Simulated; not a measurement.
# Ge2Zr2Se2, PBE: a self-consistent calculation at fixed positions

Program: an electronic-structure code (development build), plane waves with its own PAW datasets. The cell matches entry 1538436 of the Crystallography Open Database, at 1.005 times its volume per atom.

## Input

Lengths are in Å, energies in eV and positions fractional. Keys for the starting density, mixing and convergence are left out.

```yaml
crystal:
  lattice:
    - [3.695726, 0.0, 0.0]
    - [0.0, 3.695726, 0.0]
    - [0.0, 0.0, 8.252786]
  atoms:
    - { symbol: Ge, position: [0.0, 0.0, 0.0] }
    - { symbol: Ge, position: [0.5, 0.5, 0.0] }
    - { symbol: Zr, position: [0.0, 0.5, 0.268] }
    - { symbol: Zr, position: [0.5, 0.0, 0.732] }
    - { symbol: Se, position: [0.0, 0.5, 0.618] }
    - { symbol: Se, position: [0.5, 0.0, 0.382] }
kpoints:
  mp_grid: { grid: [5, 5, 2], shift: [0.5, 0.5, 0.0] }
magnetization:
  spin_polarized: false
scf:
  occupations: { method: fermi_dirac }
  lower_state_search: "off"
hamiltonian:
  pseudopotentials: { kind: paw }
  xc: pbe
basis:
  ecutwfc: 420
```

## Result

- Free energy: -27901.9955 eV per cell, -4650.3326 eV per atom (its zero depends on the PAW datasets)
- Energy extrapolated to zero smearing: -27901.9614 eV per cell
- Valence electrons: 84
- k-points at the start of the run: 12
- Spin: not polarised

Electrons near each atom are the smooth valence density's integral over a sphere (radii in Å: Ge 1.40, Zr 1.40, Se 1.40). The spheres may overlap, only waves up to 11 Å⁻¹ are summed, and the values aren't ionic charges.

| Atom | Electrons |
|---|---|
| Ge 1 | 13.23 |
| Ge 2 | 13.23 |
| Zr 3 | 10.01 |
| Zr 4 | 10.01 |
| Se 5 | 15.23 |
| Se 6 | 15.23 |

Long-wave Fourier components of the smooth valence density, as its integral over the cell times exp(-iG·r), in electrons:

| h k l | d, Å | Re | Im |
|---|---|---|---|
| 0 0 1 | 8.253 | 1.74 | 0.00 |
| 0 0 2 | 4.126 | 9.26 | 0.00 |
| 0 1 1 | 3.373 | 0.00 | -2.49 |
| 0 1 -1 | 3.373 | 0.00 | 2.49 |
| 1 0 1 | 3.373 | 0.00 | 2.49 |
| 1 0 -1 | 3.373 | 0.00 | -2.49 |
| 0 1 2 | 2.753 | 0.00 | 18.2 |
| 0 1 -2 | 2.753 | 0.00 | -18.2 |
| 1 0 2 | 2.753 | 0.00 | -18.2 |
| 1 0 -2 | 2.753 | 0.00 | 18.2 |
| 0 0 3 | 2.751 | 34.1 | 0.00 |
| 1 1 0 | 2.613 | -11.8 | 0.00 |
| 1 -1 0 | 2.613 | -11.8 | 0.00 |
| 1 1 1 | 2.491 | 32.3 | 0.00 |

This state isn't known to be the ground state.
